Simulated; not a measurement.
# Si4Zr2, PBE0: a self-consistent calculation at fixed positions

Program: an electronic-structure code (development build), plane waves with its own PAW datasets. The cell is a known structure type with other elements put in, then strained and with its atoms displaced. It was generated, and needn't be a real material.

## Input

Lengths are in Å, energies in eV and positions fractional. Keys for the starting density, mixing and convergence are left out.

```yaml
crystal:
  lattice:
    - [-0.018524, 3.818152, -0.014538]
    - [3.852094, -0.018524, -0.003609]
    - [1.922737, 1.92379, -6.401436]
  atoms:
    - { symbol: Si, position: [0.434893, 0.417902, 0.149856] }
    - { symbol: Si, position: [0.102953, 0.700424, 0.663512] }
    - { symbol: Si, position: [0.291472, 0.847835, 0.332647] }
    - { symbol: Si, position: [0.585682, 0.539619, 0.835968] }
    - { symbol: Zr, position: [0.98434, 0.988938, 0.994262] }
    - { symbol: Zr, position: [0.765017, 0.282677, 0.536278] }
kpoints:
  mp_grid: { grid: [3, 3, 2], shift: [0, 0, 0] }
magnetization:
  spin_polarized: false
scf:
  occupations: { method: fermi_dirac, width: 0.0326 }
hamiltonian:
  pseudopotentials: { kind: paw }
  xc: pbe0
basis:
  ecutwfc: 420
```

## Result

The hybrid ran on the mesh above. Its free energy and density were then corrected to a 5×5×3 mesh, by adding the change that a PBE run showed between the two meshes.

- Free energy: -10916.5504 eV per cell, -1819.4251 eV per atom (its zero depends on the PAW datasets)
- Valence electrons: 40
- k-points at the start of the run: 10
- Spin: not polarised

Electrons near each atom are the smooth valence density's integral over a sphere (radii in Å: Si 1.40, Zr 1.40). The spheres may overlap, only waves up to 11 Å⁻¹ are summed, and the values aren't ionic charges.

| Atom | Electrons |
|---|---|
| Si 1 | 4.13 |
| Si 2 | 4.35 |
| Si 3 | 4.03 |
| Si 4 | 4.46 |
| Zr 5 | 10.10 |
| Zr 6 | 10.23 |

Long-wave Fourier components of the smooth valence density, as its integral over the cell times exp(-iG·r), in electrons:

| h k l | d, Å | Re | Im |
|---|---|---|---|
| 0 0 1 | 6.392 | 0.52 | 2.79 |
| 0 1 1 | 3.690 | 7.10 | 3.91 |
| 0 1 0 | 3.686 | 2.97 | -3.96 |
| 1 0 1 | 3.666 | 0.62 | -2.84 |
| 1 0 0 | 3.651 | 5.80 | 5.48 |
| 0 0 2 | 3.196 | 9.70 | -2.51 |
| 0 1 2 | 2.860 | 2.01 | -3.61 |
| 0 1 -1 | 2.855 | 4.97 | 5.58 |
| 1 0 2 | 2.854 | 8.30 | 5.43 |
| 1 0 -1 | 2.833 | 5.98 | -5.17 |
| 1 -1 0 | 2.725 | 0.19 | -1.64 |
| 1 1 1 | 2.699 | 0.65 | 3.56 |
| 1 -1 1 | 2.510 | 10.7 | -0.01 |
| 1 -1 -1 | 2.503 | 9.76 | 1.56 |

This state isn't known to be the ground state.
